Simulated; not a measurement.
# Na2Mn2O4, PBEsol with spin-orbit coupling: a self-consistent calculation at fixed positions

Program: an electronic-structure code (development build), plane waves with its own PAW datasets. The cell is a known structure type with other elements put in, at an estimated volume. It was generated, and needn't be a real material.

## Input

Lengths are in Å, energies in eV and positions fractional. Keys for the starting density, mixing and convergence are left out.

```yaml
crystal:
  lattice:
    - [0.0, 4.90975119, 0.0]
    - [2.83464665, 0.0, 0.0]
    - [0.0, -1.63658406, 5.23177197]
  atoms:
    - { symbol: Na, position: [0.0, 0.0, 0.0] }
    - { symbol: Na, position: [0.5, 0.5, 0.0] }
    - { symbol: Mn, position: [0.0, 0.5, 0.5], spin: 4.5, spin_axis: [-0.7817, 0.3367, 0.52495] }
    - { symbol: Mn, position: [0.5, 0.0, 0.5], spin: 4.5, spin_axis: [-0.7817, 0.3367, 0.52495] }
    - { symbol: O, position: [0.228, 0.0, 0.684] }
    - { symbol: O, position: [0.728, 0.5, 0.684] }
    - { symbol: O, position: [0.272, 0.5, 0.316] }
    - { symbol: O, position: [0.772, 0.0, 0.316] }
kpoints:
  mp_grid: { grid: [4, 6, 4], shift: [0.0, 0.5, 0.0] }
magnetization:
  noncollinear: true
  spin_orbit: true
scf:
  occupations: { method: fermi_dirac }
hamiltonian:
  pseudopotentials: { kind: paw_fr }
  xc: pbesol
basis:
  ecutwfc: 420
```

## Result

- Free energy: -12935.7935 eV per cell, -1616.9742 eV per atom (its zero depends on the PAW datasets)
- Energy extrapolated to zero smearing: -12935.7500 eV per cell
- Valence electrons: 72
- k-points at the start of the run: 48
- Spin: spinor wavefunctions
- Total spin moment of the cell: about (-3.6, 1.7, 0.1) μB

Electrons near each atom are the smooth valence density's integral over a sphere (radii in Å: Na 1.40, Mn 1.40, O 0.95). The spheres may overlap, only waves up to 11 Å⁻¹ are summed, and the values aren't ionic charges. The spin moments are the program's own, under a smooth weight round each atom that overlaps its neighbours', so an atom can show some of a neighbour's spin and they needn't add up to the total.

| Atom | Electrons | Spin moment (x, y, z), μB |
|---|---|---|
| Na 1 | 8.64 | -0.01, 0.00, 0.00 |
| Na 2 | 8.64 | -0.01, 0.00, 0.00 |
| Mn 3 | 16.22 | -1.63, 0.75, 0.03 |
| Mn 4 | 16.22 | -1.63, 0.75, 0.03 |
| O 5 | 5.80 | -0.32, 0.14, 0.01 |
| O 6 | 5.80 | -0.32, 0.14, 0.01 |
| O 7 | 5.80 | -0.32, 0.14, 0.01 |
| O 8 | 5.80 | -0.32, 0.14, 0.01 |

Long-wave Fourier components of the smooth valence density, as the integral over the cell of the density times exp(-iG·r), in electrons:

| h k l | d, Å | Re | Im |
|---|---|---|---|
| 0 0 1 | 5.232 | -19.0 | 0.00 |
| 0 0 2 | 2.616 | 20.2 | 0.00 |
| 1 1 0 | 2.425 | -3.79 | 0.00 |
| 1 -1 0 | 2.425 | -3.79 | 0.00 |
| 2 0 -1 | 2.425 | -3.79 | 0.00 |
| 1 1 -1 | 2.343 | 15.1 | 0.00 |
| 1 -1 -1 | 2.343 | 15.1 | 0.00 |
| 2 0 0 | 2.343 | 15.1 | 0.00 |
| 1 1 1 | 2.081 | 37.5 | 0.00 |
| 1 -1 1 | 2.081 | 37.5 | 0.00 |
| 2 0 -2 | 2.081 | 37.5 | 0.00 |
| 1 1 -2 | 1.934 | 3.14 | 0.00 |
| 1 -1 -2 | 1.934 | 3.14 | 0.00 |
| 2 0 1 | 1.934 | 3.14 | 0.00 |

This state isn't known to be the ground state.
